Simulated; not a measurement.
# RuSc3, r2SCAN: a self-consistent calculation at fixed positions

Program: an electronic-structure code (development build), plane waves with its own PAW datasets. The cell is a known structure type with other elements put in, at an estimated volume. It was generated, and needn't be a real material.

## Input

Lengths are in Å, energies in eV and positions fractional. Keys for the starting density, mixing and convergence are left out.

```yaml
crystal:
  lattice:
    - [0.0, 3.5649128, 3.5649128]
    - [3.5649128, 0.0, 3.5649128]
    - [3.5649128, 3.5649128, 0.0]
  atoms:
    - { symbol: Ru, position: [0.0, 0.0, 0.0] }
    - { symbol: Sc, position: [0.5, 0.5, 0.5] }
    - { symbol: Sc, position: [0.25, 0.25, 0.25] }
    - { symbol: Sc, position: [0.75, 0.75, 0.75] }
kpoints:
  mp_grid: { grid: [5, 5, 5], shift: [0.0, 0.0, 0.0] }
magnetization:
  spin_polarized: false
scf:
  occupations: { method: fermi_dirac, width: 0.0286 }
  lower_state_search: "off"
hamiltonian:
  pseudopotentials: { kind: paw }
  xc: r2scan
basis:
  ecutwfc: 500
```

## Result

- Free energy: -12312.7008 eV per cell, -3078.1752 eV per atom (its zero depends on the PAW datasets)
- Energy extrapolated to zero smearing: -12312.6938 eV per cell
- Valence electrons: 49
- k-points at the start of the run: 10
- Spin: not polarised

Electrons near each atom are the smooth valence density's integral over a sphere (radii in Å: Ru 1.40, Sc 1.40). The spheres may overlap, only waves up to 11 Å⁻¹ are summed, and the values aren't ionic charges.

| Atom | Electrons |
|---|---|
| Ru 1 | 14.78 |
| Sc 2 | 9.41 |
| Sc 3 | 9.40 |
| Sc 4 | 9.40 |

Long-wave Fourier components of the smooth valence density, as its integral over the cell times exp(-iG·r), in electrons:

| h k l | d, Å | Re | Im |
|---|---|---|---|
| 0 0 1 | 4.116 | 4.39 | 0.00 |
| 0 1 0 | 4.116 | 4.39 | 0.00 |
| 1 0 0 | 4.116 | 4.39 | 0.00 |
| 1 1 1 | 4.116 | 4.39 | 0.00 |
| 0 1 1 | 3.565 | 3.95 | 0.00 |
| 1 0 1 | 3.565 | 3.95 | 0.00 |
| 1 1 0 | 3.565 | 3.95 | 0.00 |
| 0 1 -1 | 2.521 | 23.8 | 0.00 |
| 1 0 -1 | 2.521 | 23.8 | 0.00 |
| 1 1 2 | 2.521 | 23.8 | 0.00 |
| 1 2 1 | 2.521 | 23.8 | 0.00 |
| 1 -1 0 | 2.521 | 23.8 | 0.00 |
| 2 1 1 | 2.521 | 23.8 | 0.00 |
| 0 1 2 | 2.150 | 1.81 | 0.00 |

This state isn't known to be the ground state.
